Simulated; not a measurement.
# Sm2Cs2Se6Cd2, PBE: a self-consistent calculation at fixed positions

Program: an electronic-structure code (development build), plane waves with its own PAW datasets. The cell is a known structure type with other elements put in, then strained and with its atoms displaced. It was generated, and needn't be a real material.

## Input

Lengths are in Å, energies in eV and positions fractional. Keys for the starting density, mixing and convergence are left out.

```yaml
crystal:
  lattice:
    - [4.248053, -0.012369, -0.011912]
    - [2.147259, -7.951861, -0.016816]
    - [0.031536, -0.015308, -11.211284]
  atoms:
    - { symbol: Sm, position: [0.037168, 0.001506, 0.002178] }
    - { symbol: Sm, position: [0.997156, 0.000684, 0.495788] }
    - { symbol: Cs, position: [0.730662, 0.526473, 0.755973] }
    - { symbol: Cs, position: [0.250044, 0.489789, 0.250168] }
    - { symbol: Se, position: [0.401846, 0.222407, 0.944135] }
    - { symbol: Se, position: [0.633985, 0.764041, 0.433872] }
    - { symbol: Se, position: [0.600542, 0.750308, 0.064904] }
    - { symbol: Se, position: [0.363966, 0.226949, 0.555414] }
    - { symbol: Se, position: [0.024555, 0.870354, 0.759262] }
    - { symbol: Se, position: [0.934667, 0.112079, 0.250791] }
    - { symbol: Cd, position: [0.454946, 0.075351, 0.740289] }
    - { symbol: Cd, position: [0.555585, 0.915545, 0.245405] }
kpoints:
  mp_grid: { grid: [5, 3, 2], shift: [0.5, 0.5, 0.0] }
magnetization:
  spin_polarized: false
scf:
  occupations: { method: fermi_dirac }
  lower_state_search: "off"
hamiltonian:
  pseudopotentials: { kind: paw }
  xc: pbe
basis:
  ecutwfc: 420
```

## Result

- Free energy: -77160.1194 eV per cell, -6430.0100 eV per atom (its zero depends on the PAW datasets)
- Energy extrapolated to zero smearing: -77159.3094 eV per cell
- Valence electrons: 186
- k-points at the start of the run: 16
- Spin: not polarised

Electrons near each atom are the smooth valence density's integral over a sphere (radii in Å: Sm 1.40, Cs 1.40, Se 1.40, Cd 1.40). The spheres may overlap, only waves up to 11 Å⁻¹ are summed, and the values aren't ionic charges.

| Atom | Electrons |
|---|---|
| Sm 1 | 13.70 |
| Sm 2 | 13.67 |
| Cs 3 | 6.69 |
| Cs 4 | 6.70 |
| Se 5 | 15.12 |
| Se 6 | 15.14 |
| Se 7 | 15.14 |
| Se 8 | 15.18 |
| Se 9 | 15.11 |
| Se 10 | 15.14 |
| Cd 11 | 18.94 |
| Cd 12 | 19.02 |

Long-wave Fourier components of the smooth valence density, as its integral over the cell times exp(-iG·r), in electrons:

| h k l | d, Å | Re | Im |
|---|---|---|---|
| 0 0 1 | 11.211 | 0.55 | -2.47 |
| 0 1 0 | 7.946 | 74.5 | 3.07 |
| 0 1 1 | 6.491 | 16.3 | 1.54 |
| 0 1 -1 | 6.474 | -18.3 | 1.61 |
| 0 0 2 | 5.606 | -8.74 | -0.32 |
| 0 1 2 | 4.586 | -11.6 | -5.08 |
| 0 1 -2 | 4.575 | -8.36 | -4.24 |
| 1 1 0 | 4.110 | -25.5 | -0.27 |
| 1 0 0 | 4.098 | -22.4 | 1.80 |
| 0 2 0 | 3.973 | -0.83 | -5.79 |
| 1 1 1 | 3.866 | -15.9 | -5.26 |
| 1 0 1 | 3.855 | 17.4 | -1.21 |
| 1 1 -1 | 3.851 | 25.2 | -1.10 |
| 1 0 -1 | 3.843 | -22.7 | -2.58 |

This state isn't known to be the ground state.
